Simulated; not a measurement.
# F6CdC, PBE: a self-consistent calculation at fixed positions

Program: an electronic-structure code (development build), plane waves with its own PAW datasets. The cell is a known structure type with other elements put in, then strained and with its atoms displaced. It was generated, and needn't be a real material.

## Input

Lengths are in Å, energies in eV and positions fractional. Keys for the starting density, mixing and convergence are left out.

```yaml
crystal:
  lattice:
    - [5.106386, 0.049885, 0.021128]
    - [-2.509992, 4.351069, -0.03195]
    - [-0.009823, -2.939518, 4.48584]
  atoms:
    - { symbol: F, position: [0.435841, 0.210234, 0.230485] }
    - { symbol: F, position: [0.987615, 0.415008, 0.247591] }
    - { symbol: F, position: [0.7792, 0.798629, 0.224439] }
    - { symbol: F, position: [0.564157, 0.749086, 0.761593] }
    - { symbol: F, position: [0.005549, 0.589323, 0.754722] }
    - { symbol: F, position: [0.19481, 0.207136, 0.789438] }
    - { symbol: Cd, position: [0.489472, 0.98466, 0.51431] }
    - { symbol: C, position: [0.989252, 0.951327, 0.003274] }
kpoints:
  mp_grid: { grid: [4, 5, 4], shift: [0.0, 0.5, 0.0] }
magnetization:
  spin_polarized: false
scf:
  occupations: { method: fermi_dirac }
  lower_state_search: "off"
hamiltonian:
  pseudopotentials: { kind: paw }
  xc: pbe
basis:
  ecutwfc: 420
```

## Result

- Free energy: -13344.3498 eV per cell, -1668.0437 eV per atom (its zero depends on the PAW datasets)
- Energy extrapolated to zero smearing: -13344.3407 eV per cell
- Valence electrons: 66
- k-points at the start of the run: 42
- Spin: not polarised

Electrons near each atom are the smooth valence density's integral over a sphere (radii in Å: F 0.96, Cd 1.40, C 1.06). The spheres may overlap, only waves up to 11 Å⁻¹ are summed, and the values aren't ionic charges.

| Atom | Electrons |
|---|---|
| F 1 | 6.51 |
| F 2 | 6.52 |
| F 3 | 6.54 |
| F 4 | 6.54 |
| F 5 | 6.55 |
| F 6 | 6.52 |
| Cd 7 | 18.34 |
| C 8 | 2.90 |

Long-wave Fourier components of the smooth valence density, as its integral over the cell times exp(-iG·r), in electrons:

| h k l | d, Å | Re | Im |
|---|---|---|---|
| 0 0 1 | 4.471 | -9.36 | 1.30 |
| 1 0 0 | 4.225 | -9.11 | -0.41 |
| 0 1 -1 | 4.172 | -5.51 | -1.27 |
| 1 -1 0 | 4.142 | -8.46 | 0.34 |
| 1 0 -1 | 3.703 | 9.77 | 1.16 |
| 1 -1 1 | 3.684 | 14.0 | -0.80 |
| 0 1 0 | 3.648 | 11.7 | 2.29 |
| 1 0 1 | 2.681 | 19.9 | -0.01 |
| 0 1 -2 | 2.675 | 16.4 | 3.55 |
| 1 -1 -1 | 2.645 | 20.3 | -1.07 |
| 1 1 -1 | 2.554 | 2.71 | 1.95 |
| 2 -1 0 | 2.553 | 0.72 | 0.89 |
| 1 -2 1 | 2.511 | -1.45 | -4.78 |
| 1 -1 2 | 2.299 | -13.8 | 2.29 |

This state isn't known to be the ground state.
